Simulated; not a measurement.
# Zn2Al4O8, a composed functional: a self-consistent calculation at fixed positions

Program: an electronic-structure code (development build), plane waves with its own PAW datasets. The cell is a slab in vacuum. It was generated, and needn't be a real material.

## Input

Lengths are in Å, energies in eV and positions fractional. Keys for the starting density, mixing and convergence are left out.

```yaml
crystal:
  lattice:
    - [5.730262, 0.0, 0.0]
    - [2.845989, -4.935404, 0.0]
    - [0.0, 0.0, 17.015719]
  atoms:
    - { symbol: Zn, position: [0.376283, 0.381867, 0.201195] }
    - { symbol: Zn, position: [0.027368, 0.035403, 0.134575] }
    - { symbol: Al, position: [0.525416, 0.519286, 0.027247] }
    - { symbol: Al, position: [0.686966, 0.709835, 0.159187] }
    - { symbol: Al, position: [0.030431, 0.543026, 0.024621] }
    - { symbol: Al, position: [0.551133, 0.025195, 0.029409] }
    - { symbol: O, position: [0.555118, 0.567169, 0.241976] }
    - { symbol: O, position: [0.037717, 0.069321, 0.242878] }
    - { symbol: O, position: [0.994045, 0.56515, 0.235757] }
    - { symbol: O, position: [0.836674, 0.415888, 0.09296] }
    - { symbol: O, position: [0.369406, 0.386381, 0.085853] }
    - { symbol: O, position: [0.860807, 0.853781, 0.08635] }
    - { symbol: O, position: [0.558797, 0.993439, 0.239771] }
    - { symbol: O, position: [0.407162, 0.858767, 0.094777] }
kpoints:
  mp_grid: { grid: [4, 4, 1], shift: [0.5, 0.5, 0.0] }
magnetization:
  spin_polarized: false
scf:
  occupations: { method: fermi_dirac }
  lower_state_search: "off"
hamiltonian:
  pseudopotentials: { kind: paw }
  xc: { exchange: { rpbe: 0.71, b88: 0.29 }, correlation: lyp }
basis:
  ecutwfc: 420
```

## Result

- Free energy: -13369.6319 eV per cell, -954.9737 eV per atom (its zero depends on the PAW datasets)
- Energy extrapolated to zero smearing: -13369.5059 eV per cell
- Valence electrons: 84
- k-points at the start of the run: 8
- Spin: not polarised

Electrons near each atom are the smooth valence density's integral over a sphere (radii in Å: Zn 1.40, Al 1.40, O 0.95). The spheres may overlap, only waves up to 11 Å⁻¹ are summed, and the values aren't ionic charges.

| Atom | Electrons |
|---|---|
| Zn 1 | 11.71 |
| Zn 2 | 11.98 |
| Al 3 | 2.98 |
| Al 4 | 3.86 |
| Al 5 | 2.65 |
| Al 6 | 2.85 |
| O 7 | 5.44 |
| O 8 | 5.29 |
| O 9 | 5.41 |
| O 10 | 5.86 |
| O 11 | 5.86 |
| O 12 | 5.90 |
| O 13 | 5.41 |
| O 14 | 5.87 |

Long-wave Fourier components of the smooth valence density, as its integral over the cell times exp(-iG·r), in electrons:

| h k l | d, Å | Re | Im |
|---|---|---|---|
| 0 0 1 | 17.016 | 42.5 | -60.5 |
| 0 0 2 | 8.508 | -18.2 | -45.8 |
| 0 0 3 | 5.672 | -20.9 | -2.64 |
| 1 0 0 | 4.964 | -0.73 | -2.35 |
| 1 1 0 | 4.947 | 3.68 | 2.71 |
| 0 1 0 | 4.935 | -1.15 | -2.65 |
| 1 0 1 | 4.765 | -1.87 | 0.32 |
| 1 0 -1 | 4.765 | 4.32 | -1.06 |
| 1 1 1 | 4.751 | 4.82 | -2.37 |
| 1 1 -1 | 4.751 | 0.57 | 4.47 |
| 0 1 1 | 4.740 | -2.63 | 0.49 |
| 0 1 -1 | 4.740 | 4.08 | -1.19 |
| 1 0 2 | 4.288 | -0.06 | 0.64 |
| 1 0 -2 | 4.288 | 4.90 | 7.03 |

This state isn't known to be the ground state.
